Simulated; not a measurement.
# Cs2Gd2Zn2Se6, LDA +U: a self-consistent calculation at fixed positions

Program: an electronic-structure code (development build), plane waves with its own PAW datasets. The cell is disordered. It was generated, and needn't be a real material.

## Input

Lengths are in Å, energies in eV and positions fractional. Keys for the starting density, mixing and convergence are left out.

```yaml
crystal:
  lattice:
    - [7.810029, 0.661595, 0.461646]
    - [0.704067, 7.410402, -0.150428]
    - [0.520241, 0.071127, 6.869196]
  atoms:
    - { symbol: Cs, position: [0.090264, 0.386552, 0.699004] }
    - { symbol: Cs, position: [0.178414, 0.869863, 0.967915] }
    - { symbol: Gd, position: [0.449393, 0.09383, 0.309896] }
    - { symbol: Gd, position: [0.60507, 0.59188, 0.62555] }
    - { symbol: Zn, position: [0.682158, 0.799788, 6.8e-05] }
    - { symbol: Zn, position: [0.460622, 0.328351, 0.932845] }
    - { symbol: Se, position: [0.848573, 0.773525, 0.316246] }
    - { symbol: Se, position: [0.497199, 0.572589, 0.203404] }
    - { symbol: Se, position: [0.119092, 0.849535, 0.479511] }
    - { symbol: Se, position: [0.815853, 0.220099, 0.068129] }
    - { symbol: Se, position: [0.859223, 0.134322, 0.44035] }
    - { symbol: Se, position: [0.548079, 0.013411, 0.727902] }
kpoints:
  mp_grid: { grid: [3, 3, 3], shift: [0.5, 0.0, 0.5] }
magnetization:
  spin_polarized: false
scf:
  occupations: { method: cold, width: 0.0504 }
hamiltonian:
  pseudopotentials: { kind: paw }
  xc: lda
  hubbard: { projectors: atomic, sites: [{ species: Gd, l: f, u_eff: 5.21 }] }
basis:
  ecutwfc: 420
```

## Result

- Free energy: -68042.3068 eV per cell, -5670.1922 eV per atom (its zero depends on the PAW datasets)
- Energy extrapolated to zero smearing: -68042.3070 eV per cell
- Valence electrons: 174
- k-points at the start of the run: 14
- Spin: not polarised

Electrons near each atom are the smooth valence density's integral over a sphere (radii in Å: Cs 1.40, Gd 1.40, Zn 1.40, Se 1.40). The spheres may overlap, only waves up to 11 Å⁻¹ are summed, and the values aren't ionic charges.

| Atom | Electrons |
|---|---|
| Cs 1 | 6.68 |
| Cs 2 | 6.69 |
| Gd 3 | 15.82 |
| Gd 4 | 15.85 |
| Zn 5 | 11.05 |
| Zn 6 | 11.09 |
| Se 7 | 14.85 |
| Se 8 | 14.84 |
| Se 9 | 14.84 |
| Se 10 | 14.81 |
| Se 11 | 14.78 |
| Se 12 | 14.92 |

Eigenvalues of the Hubbard occupation matrices (for one spin):

- Gd 3 4f: 0.00 0.00 0.00 0.99 0.99 0.99 1.00
- Gd 4 4f: 0.00 0.00 0.00 0.98 0.99 0.99 0.99

Long-wave Fourier components of the smooth valence density, as its integral over the cell times exp(-iG·r), in electrons:

| h k l | d, Å | Re | Im |
|---|---|---|---|
| 1 0 0 | 7.655 | -28.3 | 33.3 |
| 0 1 0 | 7.325 | 22.6 | 7.63 |
| 0 0 1 | 6.824 | -9.67 | -17.3 |
| 1 1 0 | 5.839 | 13.9 | 5.48 |
| 1 0 1 | 5.481 | -9.28 | -4.24 |
| 0 1 -1 | 5.062 | -17.5 | -6.65 |
| 0 1 1 | 4.927 | -7.26 | -19.6 |
| 1 -1 0 | 4.875 | 11.9 | -2.20 |
| 1 0 -1 | 4.778 | -26.2 | 12.6 |
| 1 1 1 | 4.631 | 3.36 | -12.2 |
| 1 1 -1 | 4.265 | -10.6 | 16.5 |
| 1 -1 1 | 4.181 | -5.92 | -0.75 |
| 2 0 0 | 3.827 | 23.2 | -0.80 |
| 1 -1 -1 | 3.783 | 5.48 | 20.1 |

This state isn't known to be the ground state.
